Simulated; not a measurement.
# Br8Pd2Ag4, a composed functional: a self-consistent calculation at fixed positions

Program: an electronic-structure code (development build), plane waves with its own PAW datasets. The cell is a known structure type with other elements put in, then strained and with its atoms displaced. It was generated, and needn't be a real material.

## Input

Lengths are in Å, energies in eV and positions fractional. Keys for the starting density, mixing and convergence are left out.

```yaml
crystal:
  lattice:
    - [5.215241, 4.015391, 0.035096]
    - [5.269385, -4.083234, -0.00269]
    - [-0.02595, -0.037913, -8.116698]
  atoms:
    - { symbol: Br, position: [0.776634, 0.777951, 0.001719] }
    - { symbol: Br, position: [0.732743, 0.73451, 0.496069] }
    - { symbol: Br, position: [0.229377, 0.227556, 0.001842] }
    - { symbol: Br, position: [0.275772, 0.269256, 0.502391] }
    - { symbol: Pd, position: [0.998991, 0.005059, 0.002351] }
    - { symbol: Pd, position: [0.497628, 0.50011, 0.503826] }
    - { symbol: Ag, position: [0.97251, 0.52208, 0.749424] }
    - { symbol: Ag, position: [0.528145, 0.972356, 0.246745] }
    - { symbol: Ag, position: [0.020605, 0.480393, 0.25123] }
    - { symbol: Ag, position: [0.469684, 0.023319, 0.750073] }
    - { symbol: Br, position: [0.809596, 0.180591, 0.792821] }
    - { symbol: Br, position: [0.68056, 0.320263, 0.29122] }
    - { symbol: Br, position: [0.183755, 0.815665, 0.208048] }
    - { symbol: Br, position: [0.315064, 0.687577, 0.702473] }
kpoints:
  mp_grid: { grid: [3, 3, 3], shift: [0.5, 0.0, 0.5] }
magnetization:
  spin_polarized: false
scf:
  occupations: { method: fermi_dirac, width: 0.0133 }
  lower_state_search: "off"
hamiltonian:
  pseudopotentials: { kind: paw }
  xc: { exchange: { rpbe: 0.53, pbe: 0.47 }, correlation: pbe }
basis:
  ecutwfc: 420
```

## Result

- Free energy: -66627.7065 eV per cell, -4759.1219 eV per atom (its zero depends on the PAW datasets)
- Energy extrapolated to zero smearing: -66627.7065 eV per cell
- Valence electrons: 168
- k-points at the start of the run: 14
- Spin: not polarised

Electrons near each atom are the smooth valence density's integral over a sphere (radii in Å: Br 1.40, Pd 1.40, Ag 1.40). The spheres may overlap, only waves up to 11 Å⁻¹ are summed, and the values aren't ionic charges.

| Atom | Electrons |
|---|---|
| Br 1 | 6.21 |
| Br 2 | 6.15 |
| Br 3 | 6.19 |
| Br 4 | 6.19 |
| Pd 5 | 17.77 |
| Pd 6 | 17.71 |
| Ag 7 | 17.92 |
| Ag 8 | 17.95 |
| Ag 9 | 17.93 |
| Ag 10 | 17.96 |
| Br 11 | 6.30 |
| Br 12 | 6.26 |
| Br 13 | 6.30 |
| Br 14 | 6.33 |

Long-wave Fourier components of the smooth valence density, as its integral over the cell times exp(-iG·r), in electrons:

| h k l | d, Å | Re | Im |
|---|---|---|---|
| 0 0 1 | 8.116 | 0.02 | -0.12 |
| 0 1 0 | 6.450 | 0.48 | 0.38 |
| 1 0 0 | 6.368 | 0.04 | 0.40 |
| 1 1 0 | 5.242 | -33.8 | -0.32 |
| 0 1 1 | 5.058 | 36.9 | -0.84 |
| 0 1 -1 | 5.041 | 34.6 | -0.54 |
| 1 0 -1 | 5.038 | 33.7 | 1.26 |
| 1 0 1 | 4.983 | 35.7 | -0.17 |
| 1 1 -1 | 4.416 | -1.19 | -0.72 |
| 1 1 1 | 4.391 | 0.98 | -0.26 |
| 0 0 2 | 4.058 | -29.7 | -1.91 |
| 1 -1 0 | 4.049 | -23.6 | -0.31 |
| 1 -1 -1 | 3.637 | -6.77 | 0.48 |
| 1 -1 1 | 3.610 | 6.64 | 0.38 |

This state isn't known to be the ground state.
